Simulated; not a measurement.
# Ni4In2, a composed functional: a self-consistent calculation at fixed positions

Program: an electronic-structure code (development build), plane waves with its own PAW datasets. The cell is strained, with displaced atoms. It was generated, and needn't be a real material.

## Input

Lengths are in Å, energies in eV and positions fractional. Keys for the starting density, mixing and convergence are left out.

```yaml
crystal:
  lattice:
    - [2.040312, 3.683089, -0.049723]
    - [-2.067171, 3.698597, 0.022696]
    - [-0.088917, -0.019158, 5.070607]
  atoms:
    - { symbol: Ni, position: [0.904527, 0.052338, 0.013942] }
    - { symbol: Ni, position: [0.974793, 0.030428, 0.517254] }
    - { symbol: In, position: [0.338334, 0.280557, 0.225447] }
    - { symbol: In, position: [0.695415, 0.643093, 0.719728] }
    - { symbol: Ni, position: [0.344912, 0.32379, 0.764929] }
    - { symbol: Ni, position: [0.719563, 0.632678, 0.285052] }
kpoints:
  mp_grid: { grid: [3, 3, 2], shift: [0, 0, 0] }
magnetization:
  spin_polarized: false
scf:
  occupations: { method: fermi_dirac }
hamiltonian:
  pseudopotentials: { kind: paw }
  xc:
    exchange: hjs_pbesol
    correlation: pbesol
    exx: { coeff: 0.172, omega: 0.195 }
basis:
  ecutwfc: 420
```

## Result

The hybrid ran on the mesh above. Its free energy and density were then corrected to a 5×5×4 mesh, by adding the change that a PBEsol run showed between the two meshes.

- Free energy: -34323.5648 eV per cell, -5720.5941 eV per atom (its zero depends on the PAW datasets)
- Valence electrons: 98
- k-points at the start of the run: 10
- Spin: not polarised

Electrons near each atom are the smooth valence density's integral over a sphere (radii in Å: Ni 1.38, In 1.40). The spheres may overlap, only waves up to 11 Å⁻¹ are summed, and the values aren't ionic charges.

| Atom | Electrons |
|---|---|
| Ni 1 | 17.95 |
| Ni 2 | 17.86 |
| In 3 | 12.04 |
| In 4 | 12.10 |
| Ni 5 | 18.14 |
| Ni 6 | 18.28 |

Long-wave Fourier components of the smooth valence density, as the integral over the cell of the density times exp(-iG·r), in electrons:

| h k l | d, Å | Re | Im |
|---|---|---|---|
| 0 0 1 | 5.068 | -2.36 | 0.59 |
| 1 1 0 | 3.691 | 1.83 | 3.07 |
| 0 1 0 | 3.599 | 4.84 | -11.6 |
| 1 0 0 | 3.576 | 8.15 | 13.8 |
| 1 1 -1 | 2.994 | 11.5 | 6.42 |
| 0 1 1 | 2.973 | 10.5 | -7.42 |
| 1 1 1 | 2.973 | -10.2 | 12.9 |
| 1 0 -1 | 2.970 | -14.0 | 2.43 |
| 0 1 -1 | 2.898 | -7.25 | -7.39 |
| 1 0 1 | 2.876 | 9.05 | -3.94 |
| 0 0 2 | 2.534 | -11.2 | -1.47 |
| 1 2 0 | 2.118 | 52.9 | 2.09 |
| 2 1 0 | 2.103 | 48.5 | 4.29 |
| 1 0 -2 | 2.102 | 32.4 | 11.1 |

This state isn't known to be the ground state. Spin polarisation was switched off, and a magnetic state may lie much lower.
